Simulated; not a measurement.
# O6Sr2CrTe, r2SCAN +U: a self-consistent calculation at fixed positions

Program: an electronic-structure code (development build), plane waves with its own PAW datasets. The cell is a known structure type with other elements put in, at an estimated volume. It was generated, and needn't be a real material.

## Input

Lengths are in Å, energies in eV and positions fractional. Keys for the starting density, mixing and convergence are left out.

```yaml
crystal:
  lattice:
    - [0.0, 5.405384, 0.0]
    - [5.405384, 0.0, 0.0]
    - [2.702692, 2.702692, -4.213389]
  atoms:
    - { symbol: O, position: [0.206, 0.297, 0.0] }
    - { symbol: O, position: [0.297, 0.794, 0.0] }
    - { symbol: O, position: [0.794, 0.703, 0.0] }
    - { symbol: O, position: [0.703, 0.206, 0.0] }
    - { symbol: O, position: [0.28, 0.28, 0.44] }
    - { symbol: O, position: [0.72, 0.72, 0.56] }
    - { symbol: Sr, position: [0.75, 0.25, 0.5] }
    - { symbol: Sr, position: [0.25, 0.75, 0.5] }
    - { symbol: Cr, position: [0.0, 0.0, 0.0], spin: 3.0 }
    - { symbol: Te, position: [0.5, 0.5, 0.0] }
kpoints:
  mp_grid: { grid: [4, 4, 4], shift: [0.0, 0.0, 0.5] }
magnetization:
  spin_polarized: true
scf:
  occupations: { method: fermi_dirac }
hamiltonian:
  pseudopotentials: { kind: paw }
  xc: r2scan
  hubbard:
    projectors: all-electron-ortho-atomic
    sites: [{ species: Cr, l: d, u: 5.87, j: 0.82 }]
    double_counting: amf
basis:
  ecutwfc: 500
```

## Result

- Free energy: -20910.2262 eV per cell, -2091.0226 eV per atom (its zero depends on the PAW datasets)
- Energy extrapolated to zero smearing: -20910.2262 eV per cell
- Valence electrons: 86
- k-points at the start of the run: 32 (the crystal's symmetry wasn't imposed)
- Spin: collinear, with every site's spin moment under 0.01 μB

Electrons near each atom are the smooth valence density's integral over a sphere (radii in Å: O 0.95, Sr 1.40, Cr 1.40, Te 1.40). The spheres may overlap, only waves up to 11 Å⁻¹ are summed, and the values aren't ionic charges.

| Atom | Electrons |
|---|---|
| O 1 | 5.85 |
| O 2 | 5.85 |
| O 3 | 5.85 |
| O 4 | 5.85 |
| O 5 | 5.84 |
| O 6 | 5.84 |
| Sr 7 | 8.06 |
| Sr 8 | 8.06 |
| Cr 9 | 13.84 |
| Te 10 | 15.61 |

Eigenvalues of the Hubbard occupation matrices (spin up; spin down):

- Cr 9 3d: 0.05 0.07 0.19 0.97 0.99; 0.05 0.07 0.19 0.97 0.99

Long-wave Fourier components of the smooth valence density, as its integral over the cell times exp(-iG·r), in electrons:

| h k l | d, Å | Re | Im |
|---|---|---|---|
| 0 1 0 | 4.550 | -2.76 | 0.00 |
| 0 1 1 | 4.550 | -2.76 | 0.00 |
| 1 0 0 | 4.550 | -2.76 | 0.00 |
| 1 0 1 | 4.550 | -2.76 | 0.00 |
| 0 0 1 | 4.213 | 21.2 | 0.00 |
| 1 1 1 | 3.822 | 18.2 | 0.00 |
| 1 -1 0 | 3.822 | 18.2 | 0.00 |
| 1 1 0 | 2.831 | 16.7 | 0.00 |
| 1 1 2 | 2.831 | 16.7 | 0.00 |
| 1 -1 1 | 2.831 | 16.7 | 0.00 |
| 1 -1 -1 | 2.831 | 16.7 | 0.00 |
| 0 2 1 | 2.703 | 19.5 | 0.00 |
| 2 0 1 | 2.703 | 19.5 | 0.00 |
| 0 1 2 | 2.493 | 4.62 | 0.00 |

This state isn't known to be the ground state.
